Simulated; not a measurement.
# Zn6Pr2Fe3, PBE: a self-consistent calculation at fixed positions

Program: an electronic-structure code (development build), plane waves with its own PAW datasets. The cell is a slab in vacuum. It was generated, and needn't be a real material.

## Input

Lengths are in Å, energies in eV and positions fractional. Keys for the starting density, mixing and convergence are left out.

```yaml
crystal:
  lattice:
    - [7.213836, 0.0, 0.0]
    - [3.453949, -6.49614, 0.0]
    - [0.0, 0.0, 15.918631]
  atoms:
    - { symbol: Zn, position: [0.027374, 0.171835, 0.0904] }
    - { symbol: Zn, position: [0.853401, 0.942711, 0.060758] }
    - { symbol: Zn, position: [0.137151, 0.852432, 0.049612] }
    - { symbol: Pr, position: [0.642426, 0.631196, 0.061378] }
    - { symbol: Pr, position: [0.321778, 0.302996, 0.051805] }
    - { symbol: Fe, position: [0.982089, 0.369117, 0.192051] }
    - { symbol: Fe, position: [0.649373, 0.974344, 0.170577] }
    - { symbol: Fe, position: [0.450229, 0.56145, 0.18565] }
    - { symbol: Zn, position: [0.007141, 0.692702, 0.192864] }
    - { symbol: Zn, position: [0.323124, 0.924394, 0.180997] }
    - { symbol: Zn, position: [0.747398, 0.276909, 0.174565] }
kpoints:
  mp_grid: { grid: [3, 3, 1], shift: [0.0, 0.0, 0.0] }
magnetization:
  spin_polarized: false
scf:
  occupations: { method: fermi_dirac }
  lower_state_search: "off"
hamiltonian:
  pseudopotentials: { kind: paw }
  xc: pbe
basis:
  ecutwfc: 420
```

## Result

- Free energy: -47210.6005 eV per cell, -4291.8728 eV per atom (its zero depends on the PAW datasets)
- Energy extrapolated to zero smearing: -47209.9811 eV per cell
- Valence electrons: 146
- k-points at the start of the run: 5
- Spin: not polarised

Electrons near each atom are the smooth valence density's integral over a sphere (radii in Å: Zn 1.40, Pr 1.40, Fe 1.40). The spheres may overlap, only waves up to 11 Å⁻¹ are summed, and the values aren't ionic charges.

| Atom | Electrons |
|---|---|
| Zn 1 | 12.04 |
| Zn 2 | 12.08 |
| Zn 3 | 12.00 |
| Pr 4 | 10.50 |
| Pr 5 | 10.37 |
| Fe 6 | 15.82 |
| Fe 7 | 15.52 |
| Fe 8 | 15.56 |
| Zn 9 | 11.16 |
| Zn 10 | 11.31 |
| Zn 11 | 11.87 |

Long-wave Fourier components of the smooth valence density, as its integral over the cell times exp(-iG·r), in electrons:

| h k l | d, Å | Re | Im |
|---|---|---|---|
| 0 0 1 | 15.919 | 89.5 | -98.7 |
| 0 0 2 | 7.959 | -13.4 | -98.7 |
| 0 1 0 | 6.496 | 6.45 | 2.44 |
| 1 0 0 | 6.370 | 11.3 | 7.02 |
| 1 1 0 | 6.244 | 11.7 | -6.94 |
| 0 1 1 | 6.015 | 10.6 | 2.68 |
| 0 1 -1 | 6.015 | 10.1 | 1.09 |
| 1 0 1 | 5.914 | 17.0 | -2.66 |
| 1 0 -1 | 5.914 | 1.24 | 7.63 |
| 1 1 1 | 5.812 | 1.79 | -8.25 |
| 1 1 -1 | 5.812 | 16.9 | 3.73 |
| 0 0 3 | 5.306 | -51.9 | -23.8 |
| 0 1 2 | 5.033 | 12.8 | -5.52 |
| 0 1 -2 | 5.033 | 14.8 | 9.37 |

This state isn't known to be the ground state.
